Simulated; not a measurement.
# C6PtRb2HgF6, r2SCAN: a self-consistent calculation at fixed positions

Program: an electronic-structure code (development build), plane waves with its own PAW datasets. The cell is a stack of two films. It was generated, and needn't be a real material.

## Input

Lengths are in Å, energies in eV and positions fractional. Keys for the starting density, mixing and convergence are left out.

```yaml
crystal:
  lattice:
    - [5.012578, 0.012183, -0.006008]
    - [-0.231348, -9.19551, -0.068741]
    - [-0.00751, 0.046475, 6.328293]
  atoms:
    - { symbol: C, position: [0.946811, 0.141138, 0.21982] }
    - { symbol: C, position: [0.180958, 0.140848, 0.214552] }
    - { symbol: Pt, position: [0.555046, 0.141983, 0.212423] }
    - { symbol: Rb, position: [0.83323, 0.807109, 0.214616] }
    - { symbol: Rb, position: [0.283798, 0.476905, 0.20644] }
    - { symbol: Hg, position: [0.609923, 0.352675, 0.730158] }
    - { symbol: C, position: [0.83705, 0.197466, 0.705211] }
    - { symbol: C, position: [0.376303, 0.524808, 0.764594] }
    - { symbol: F, position: [0.087528, 0.220929, 0.612272] }
    - { symbol: F, position: [0.141173, 0.503534, 0.855139] }
    - { symbol: C, position: [0.769871, 0.069269, 0.767209] }
    - { symbol: C, position: [0.43146, 0.648907, 0.700571] }
    - { symbol: F, position: [0.930324, 0.965817, 0.742648] }
    - { symbol: F, position: [0.28838, 0.756774, 0.720195] }
    - { symbol: F, position: [0.544938, 0.028736, 0.856225] }
    - { symbol: F, position: [0.671206, 0.690609, 0.608961] }
kpoints:
  mp_grid: { grid: [4, 2, 3], shift: [0.5, 0.0, 0.5] }
magnetization:
  spin_polarized: false
scf:
  occupations: { method: gaussian, width: 0.0326 }
  lower_state_search: "off"
hamiltonian:
  pseudopotentials: { kind: paw }
  xc: r2scan
basis:
  ecutwfc: 500
```

## Result

- Free energy: -39276.4612 eV per cell, -2454.7788 eV per atom (its zero depends on the PAW datasets)
- Energy extrapolated to zero smearing: -39276.4591 eV per cell
- Valence electrons: 122
- k-points at the start of the run: 12
- Spin: not polarised

Electrons near each atom are the smooth valence density's integral over a sphere (radii in Å: C 1.06, Pt 1.40, Rb 1.40, Hg 1.40, F 0.96). The spheres may overlap, only waves up to 11 Å⁻¹ are summed, and the values aren't ionic charges.

| Atom | Electrons |
|---|---|
| C 1 | 4.58 |
| C 2 | 4.67 |
| Pt 3 | 17.39 |
| Rb 4 | 7.45 |
| Rb 5 | 7.51 |
| Hg 6 | 19.11 |
| C 7 | 4.97 |
| C 8 | 5.24 |
| F 9 | 6.80 |
| F 10 | 6.93 |
| C 11 | 5.90 |
| C 12 | 5.87 |
| F 13 | 6.96 |
| F 14 | 6.98 |
| F 15 | 6.91 |
| F 16 | 6.84 |

Long-wave Fourier components of the smooth valence density, as its integral over the cell times exp(-iG·r), in electrons:

| h k l | d, Å | Re | Im |
|---|---|---|---|
| 0 1 0 | 9.194 | 3.57 | -23.0 |
| 0 0 1 | 6.328 | 1.66 | 26.2 |
| 0 1 -1 | 5.249 | 7.42 | 12.3 |
| 0 1 1 | 5.177 | 0.38 | -17.8 |
| 1 0 0 | 5.011 | -18.9 | 10.9 |
| 0 2 0 | 4.597 | -4.82 | -13.1 |
| 1 -1 0 | 4.452 | -0.92 | 7.22 |
| 1 1 0 | 4.349 | 13.5 | 24.2 |
| 1 0 -1 | 3.934 | 1.97 | -0.38 |
| 1 0 1 | 3.923 | -7.99 | -7.10 |
| 0 2 -1 | 3.746 | 33.9 | -3.23 |
| 0 2 1 | 3.693 | -0.40 | 1.91 |
| 1 -1 1 | 3.649 | -17.3 | -2.13 |
| 1 -1 -1 | 3.633 | -7.27 | 1.75 |

This state isn't known to be the ground state.
